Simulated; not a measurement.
# K2S6RhNa, PBE: a self-consistent calculation at fixed positions

Program: an electronic-structure code (development build), plane waves with its own PAW datasets. The cell is a known structure type with other elements put in, then strained and with its atoms displaced. It was generated, and needn't be a real material.

## Input

Lengths are in Å, energies in eV and positions fractional. Keys for the starting density, mixing and convergence are left out.

```yaml
crystal:
  lattice:
    - [0.142601, 4.782768, 4.514732]
    - [4.696115, 0.093825, 4.563508]
    - [4.776652, 4.912081, 0.013288]
  atoms:
    - { symbol: K, position: [0.282279, 0.205918, 0.283662] }
    - { symbol: K, position: [0.75887, 0.757335, 0.748985] }
    - { symbol: S, position: [0.686079, 0.272614, 0.27629] }
    - { symbol: S, position: [0.263811, 0.758159, 0.218075] }
    - { symbol: S, position: [0.235133, 0.766991, 0.752974] }
    - { symbol: S, position: [0.740073, 0.22193, 0.802606] }
    - { symbol: S, position: [0.251789, 0.26801, 0.72875] }
    - { symbol: S, position: [0.767615, 0.730342, 0.242319] }
    - { symbol: Rh, position: [0.01808, 0.956037, 0.037934] }
    - { symbol: Na, position: [0.493313, 0.521624, 0.518675] }
kpoints:
  mp_grid: { grid: [4, 4, 4], shift: [0.0, 0.0, 0.5] }
magnetization:
  spin_polarized: false
scf:
  occupations: { method: fermi_dirac }
  lower_state_search: "off"
hamiltonian:
  pseudopotentials: { kind: paw }
  xc: pbe
basis:
  ecutwfc: 420
```

## Result

- Free energy: -16377.0698 eV per cell, -1637.7070 eV per atom (its zero depends on the PAW datasets)
- Energy extrapolated to zero smearing: -16376.9038 eV per cell
- Valence electrons: 80
- k-points at the start of the run: 32
- Spin: not polarised

Electrons near each atom are the smooth valence density's integral over a sphere (radii in Å: K 1.40, S 1.32, Rh 1.40, Na 1.40). The spheres may overlap, only waves up to 11 Å⁻¹ are summed, and the values aren't ionic charges.

| Atom | Electrons |
|---|---|
| K 1 | 7.90 |
| K 2 | 7.87 |
| S 3 | 5.11 |
| S 4 | 5.49 |
| S 5 | 5.30 |
| S 6 | 5.13 |
| S 7 | 5.13 |
| S 8 | 5.37 |
| Rh 9 | 16.79 |
| Na 10 | 9.23 |

Long-wave Fourier components of the smooth valence density, as its integral over the cell times exp(-iG·r), in electrons:

| h k l | d, Å | Re | Im |
|---|---|---|---|
| 1 1 1 | 5.476 | 7.99 | 0.64 |
| 0 0 1 | 5.453 | 5.92 | -2.40 |
| 0 1 0 | 5.338 | 8.03 | 5.31 |
| 1 0 0 | 5.262 | 3.63 | -2.16 |
| 1 0 1 | 4.796 | 16.2 | 0.01 |
| 0 1 1 | 4.661 | 16.1 | 1.02 |
| 1 1 0 | 4.532 | 15.7 | 3.56 |
| 1 1 2 | 3.424 | 22.6 | -6.69 |
| 0 1 -1 | 3.308 | 21.6 | 7.43 |
| 2 1 1 | 3.281 | 22.0 | -4.07 |
| 1 2 1 | 3.272 | 22.4 | 0.53 |
| 1 -1 0 | 3.266 | 21.8 | -7.77 |
| 1 0 -1 | 3.227 | 22.8 | 1.46 |
| 1 0 2 | 2.910 | 2.01 | -5.29 |

This state isn't known to be the ground state.
